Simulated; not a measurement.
# Pd2Bi4, r2SCAN: a self-consistent calculation at fixed positions

Program: an electronic-structure code (development build), plane waves with its own PAW datasets. The cell is a known structure type with other elements put in, then strained and with its atoms displaced. It was generated, and needn't be a real material.

## Input

Lengths are in Å, energies in eV and positions fractional. Keys for the starting density, mixing and convergence are left out.

```yaml
crystal:
  lattice:
    - [-0.000335, 3.99017, -0.004355]
    - [6.319731, -1.995615, 0.016532]
    - [1.024854, 0.005745, -5.378563]
  atoms:
    - { symbol: Pd, position: [0.235144, 0.463281, 0.640138] }
    - { symbol: Pd, position: [0.767385, 0.540114, 0.347691] }
    - { symbol: Bi, position: [0.427783, 0.834702, 0.303579] }
    - { symbol: Bi, position: [0.577125, 0.1727, 0.695091] }
    - { symbol: Bi, position: [0.16228, 0.32023, 0.175508] }
    - { symbol: Bi, position: [0.853802, 0.682295, 0.82133] }
kpoints:
  mp_grid: { grid: [5, 3, 4], shift: [0.5, 0.5, 0.5] }
magnetization:
  spin_polarized: false
scf:
  occupations: { method: fermi_dirac }
  lower_state_search: "off"
hamiltonian:
  pseudopotentials: { kind: paw }
  xc: r2scan
basis:
  ecutwfc: 500
```

## Result

- Free energy: -63615.4747 eV per cell, -10602.5791 eV per atom (its zero depends on the PAW datasets)
- Energy extrapolated to zero smearing: -63615.4426 eV per cell
- Valence electrons: 96
- k-points at the start of the run: 30
- Spin: not polarised

Electrons near each atom are the smooth valence density's integral over a sphere (radii in Å: Pd 1.40, Bi 1.40). The spheres may overlap, only waves up to 11 Å⁻¹ are summed, and the values aren't ionic charges.

| Atom | Electrons |
|---|---|
| Pd 1 | 17.80 |
| Pd 2 | 17.80 |
| Bi 3 | 12.94 |
| Bi 4 | 12.95 |
| Bi 5 | 12.93 |
| Bi 6 | 12.92 |

Long-wave Fourier components of the smooth valence density, as its integral over the cell times exp(-iG·r), in electrons:

| h k l | d, Å | Re | Im |
|---|---|---|---|
| 0 1 0 | 6.211 | -29.6 | 0.13 |
| 0 0 1 | 5.381 | -16.3 | -0.65 |
| 0 1 1 | 4.499 | 15.5 | 0.31 |
| 1 -1 0 | 3.800 | -2.43 | -0.54 |
| 1 0 0 | 3.798 | -3.63 | -0.31 |
| 0 1 -1 | 3.739 | 3.83 | -0.22 |
| 1 0 1 | 3.192 | 7.54 | 0.90 |
| 1 -1 -1 | 3.187 | 3.92 | -0.15 |
| 0 2 0 | 3.105 | 2.11 | 0.11 |
| 1 -1 1 | 3.027 | 8.14 | -1.21 |
| 1 0 -1 | 3.021 | 7.18 | -0.25 |
| 0 2 1 | 2.935 | 0.38 | -1.03 |
| 1 -2 0 | 2.874 | -22.1 | 0.44 |
| 1 1 0 | 2.872 | -23.0 | 1.02 |

This state isn't known to be the ground state.
